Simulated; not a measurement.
# Tl6S4Rb2, PBE: a self-consistent calculation at fixed positions

Program: an electronic-structure code (development build), plane waves with its own PAW datasets. The cell is a known structure type with other elements put in, then strained and with its atoms displaced. It was generated, and needn't be a real material.

## Input

Lengths are in Å, energies in eV and positions fractional. Keys for the starting density, mixing and convergence are left out.

```yaml
crystal:
  lattice:
    - [-0.110433, 4.487389, 0.185007]
    - [8.788176, -2.452357, 0.241558]
    - [3.440272, -0.429727, -7.899276]
  atoms:
    - { symbol: Tl, position: [0.026077, 0.106018, 0.596408] }
    - { symbol: Tl, position: [0.898162, 0.888031, 0.379044] }
    - { symbol: S, position: [0.547016, 0.043449, 0.773431] }
    - { symbol: S, position: [0.489014, 0.962001, 0.225471] }
    - { symbol: Tl, position: [0.608643, 0.189251, 0.351145] }
    - { symbol: Tl, position: [0.404831, 0.815348, 0.649594] }
    - { symbol: Tl, position: [0.671727, 0.371015, 0.572485] }
    - { symbol: Tl, position: [0.283831, 0.612849, 0.448483] }
    - { symbol: S, position: [0.191525, 0.383528, 0.303579] }
    - { symbol: S, position: [0.786537, 0.589335, 0.692277] }
    - { symbol: Rb, position: [0.155445, 0.273779, 0.948102] }
    - { symbol: Rb, position: [0.849177, 0.719615, 0.045611] }
kpoints:
  mp_grid: { grid: [4, 3, 3], shift: [0.0, 0.5, 0.5] }
magnetization:
  spin_polarized: false
scf:
  occupations: { method: fermi_dirac }
  lower_state_search: "off"
hamiltonian:
  pseudopotentials: { kind: paw }
  xc: pbe
basis:
  ecutwfc: 420
```

## Result

- Free energy: -78806.2241 eV per cell, -6567.1853 eV per atom (its zero depends on the PAW datasets)
- Energy extrapolated to zero smearing: -78806.1485 eV per cell
- Valence electrons: 120
- k-points at the start of the run: 19
- Spin: not polarised

Electrons near each atom are the smooth valence density's integral over a sphere (radii in Å: Tl 1.40, S 1.32, Rb 1.40). The spheres may overlap, only waves up to 11 Å⁻¹ are summed, and the values aren't ionic charges.

| Atom | Electrons |
|---|---|
| Tl 1 | 11.48 |
| Tl 2 | 11.54 |
| S 3 | 5.38 |
| S 4 | 5.49 |
| Tl 5 | 11.48 |
| Tl 6 | 11.40 |
| Tl 7 | 11.47 |
| Tl 8 | 11.39 |
| S 9 | 5.32 |
| S 10 | 5.34 |
| Rb 11 | 7.46 |
| Rb 12 | 7.45 |

Long-wave Fourier components of the smooth valence density, as its integral over the cell times exp(-iG·r), in electrons:

| h k l | d, Å | Re | Im |
|---|---|---|---|
| 0 1 0 | 8.139 | 9.48 | -1.63 |
| 0 0 1 | 8.003 | -40.8 | 0.30 |
| 0 1 1 | 7.145 | -2.36 | -0.68 |
| 0 1 -1 | 4.890 | -0.72 | 2.50 |
| 1 -1 0 | 4.325 | -3.04 | 4.08 |
| 0 2 1 | 4.313 | -2.22 | 1.17 |
| 1 0 0 | 4.298 | -3.56 | 4.72 |
| 0 1 2 | 4.252 | -6.23 | 1.01 |
| 1 -1 -1 | 4.128 | 7.18 | -1.92 |
| 0 2 0 | 4.070 | -9.59 | 0.28 |
| 0 0 2 | 4.002 | 6.65 | -0.87 |
| 1 0 1 | 3.807 | 6.65 | -3.52 |
| 1 0 -1 | 3.767 | 4.24 | -0.02 |
| 1 -2 -1 | 3.602 | -2.29 | -1.05 |

This state isn't known to be the ground state.
